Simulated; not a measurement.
# Pb2Ti2O6, r2SCAN: a self-consistent calculation at fixed positions

Program: an electronic-structure code (development build), plane waves with its own PAW datasets. The cell matches entry 9011193 of the Crystallography Open Database, at 1.002 times its volume per atom.

## Input

Lengths are in Å, energies in eV and positions fractional. Keys for the starting density, mixing and convergence are left out.

```yaml
crystal:
  lattice:
    - [3.97248963, 0.0, 3.97248963]
    - [0.0, 3.97248963, 0.0]
    - [3.97248963, 0.0, -3.97248963]
  atoms:
    - { symbol: Pb, position: [0.0, 0.0, 0.0] }
    - { symbol: Pb, position: [0.5, 0.0, 0.5] }
    - { symbol: Ti, position: [0.0, 0.5, 0.5] }
    - { symbol: Ti, position: [0.5, 0.5, 0.0] }
    - { symbol: O, position: [0.25, 0.5, 0.25] }
    - { symbol: O, position: [0.75, 0.5, 0.75] }
    - { symbol: O, position: [0.0, 0.0, 0.5] }
    - { symbol: O, position: [0.5, 0.0, 0.0] }
    - { symbol: O, position: [0.25, 0.5, 0.75] }
    - { symbol: O, position: [0.75, 0.5, 0.25] }
kpoints:
  mp_grid: { grid: [3, 5, 3], shift: [0.5, 0.5, 0.5] }
magnetization:
  spin_polarized: false
scf:
  occupations: { method: fermi_dirac, width: 0.1274 }
hamiltonian:
  pseudopotentials: { kind: paw }
  xc: r2scan
basis:
  ecutwfc: 500
```

## Result

- Free energy: -32271.4676 eV per cell, -3227.1468 eV per atom (its zero depends on the PAW datasets)
- Energy extrapolated to zero smearing: -32271.4675 eV per cell
- Valence electrons: 88
- k-points at the start of the run: 9
- Spin: not polarised

Electrons near each atom are the smooth valence density's integral over a sphere (radii in Å: Pb 1.40, Ti 1.40, O 0.95). The spheres may overlap, only waves up to 11 Å⁻¹ are summed, and the values aren't ionic charges.

| Atom | Electrons |
|---|---|
| Pb 1 | 11.75 |
| Pb 2 | 11.75 |
| Ti 3 | 11.70 |
| Ti 4 | 11.70 |
| O 5 | 5.72 |
| O 6 | 5.72 |
| O 7 | 5.72 |
| O 8 | 5.72 |
| O 9 | 5.72 |
| O 10 | 5.72 |

Long-wave Fourier components of the smooth valence density, as its integral over the cell times exp(-iG·r), in electrons:

| h k l | d, Å | Re | Im |
|---|---|---|---|
| 0 1 0 | 3.973 | -8.70 | 0.00 |
| 1 0 1 | 3.973 | -8.70 | 0.00 |
| 1 0 -1 | 3.973 | -8.70 | 0.00 |
| 0 0 2 | 2.809 | 18.7 | 0.00 |
| 1 1 1 | 2.809 | 18.7 | 0.00 |
| 1 1 -1 | 2.809 | 18.7 | 0.00 |
| 1 -1 1 | 2.809 | 18.7 | 0.00 |
| 1 -1 -1 | 2.809 | 18.7 | 0.00 |
| 2 0 0 | 2.809 | 18.7 | 0.00 |
| 0 1 2 | 2.293 | 21.3 | 0.00 |
| 0 1 -2 | 2.293 | 21.3 | 0.00 |
| 2 1 0 | 2.293 | 21.3 | 0.00 |
| 2 -1 0 | 2.293 | 21.3 | 0.00 |
| 0 2 0 | 1.986 | 36.0 | 0.00 |

This state isn't known to be the ground state.
